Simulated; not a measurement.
# Au2O2Br2, a composed functional: a self-consistent calculation at fixed positions

Program: an electronic-structure code (development build), plane waves with its own PAW datasets. The cell is a known structure type with other elements put in, then strained and with its atoms displaced. It was generated, and needn't be a real material.

## Input

Lengths are in Å, energies in eV and positions fractional. Keys for the starting density, mixing and convergence are left out.

```yaml
crystal:
  lattice:
    - [3.934852, 0.016584, -0.003315]
    - [0.016584, 3.926142, -0.002907]
    - [-0.005886, -0.00516, 6.950116]
  atoms:
    - { symbol: Au, position: [0.004202, 0.498308, 0.155106] }
    - { symbol: Au, position: [0.453894, 0.898257, 0.806251] }
    - { symbol: O, position: [0.037948, 0.999245, 0.977965] }
    - { symbol: O, position: [0.492684, 0.477516, 0.982721] }
    - { symbol: Br, position: [0.053575, 0.512532, 0.652346] }
    - { symbol: Br, position: [0.463362, 0.026146, 0.350372] }
kpoints:
  mp_grid: { grid: [5, 5, 3], shift: [0.5, 0.5, 0.5] }
magnetization:
  spin_polarized: false
scf:
  occupations: { method: fermi_dirac }
  lower_state_search: "off"
hamiltonian:
  pseudopotentials: { kind: paw }
  xc: { exchange: { slater: 0.33, rpw86: 0.67 }, correlation: lyp }
basis:
  ecutwfc: 420
```

## Result

- Free energy: -32777.3647 eV per cell, -5462.8941 eV per atom (its zero depends on the PAW datasets)
- Energy extrapolated to zero smearing: -32777.2419 eV per cell
- Valence electrons: 64
- k-points at the start of the run: 38
- Spin: not polarised

Electrons near each atom are the smooth valence density's integral over a sphere (radii in Å: Au 1.40, O 0.95, Br 1.40). The spheres may overlap, only waves up to 11 Å⁻¹ are summed, and the values aren't ionic charges.

| Atom | Electrons |
|---|---|
| Au 1 | 17.53 |
| Au 2 | 17.77 |
| O 3 | 5.46 |
| O 4 | 5.46 |
| Br 5 | 6.04 |
| Br 6 | 5.93 |

Long-wave Fourier components of the smooth valence density, as its integral over the cell times exp(-iG·r), in electrons:

| h k l | d, Å | Re | Im |
|---|---|---|---|
| 0 0 1 | 6.950 | 19.9 | 3.27 |
| 1 0 0 | 3.935 | 0.36 | -8.06 |
| 0 1 0 | 3.926 | -2.77 | 7.15 |
| 0 0 2 | 3.475 | -7.73 | -1.25 |
| 1 0 -1 | 3.427 | -0.66 | 15.0 |
| 1 0 1 | 3.422 | 6.58 | -18.2 |
| 0 1 -1 | 3.421 | 4.22 | -12.8 |
| 0 1 1 | 3.416 | -11.6 | 16.9 |
| 1 1 0 | 2.791 | -13.9 | -7.90 |
| 1 -1 0 | 2.768 | -17.3 | 2.39 |
| 1 0 -2 | 2.607 | 1.75 | 20.9 |
| 0 1 -2 | 2.604 | 0.97 | -23.8 |
| 1 0 2 | 2.603 | 5.04 | -17.6 |
| 0 1 2 | 2.600 | -5.65 | 13.7 |

This state isn't known to be the ground state.
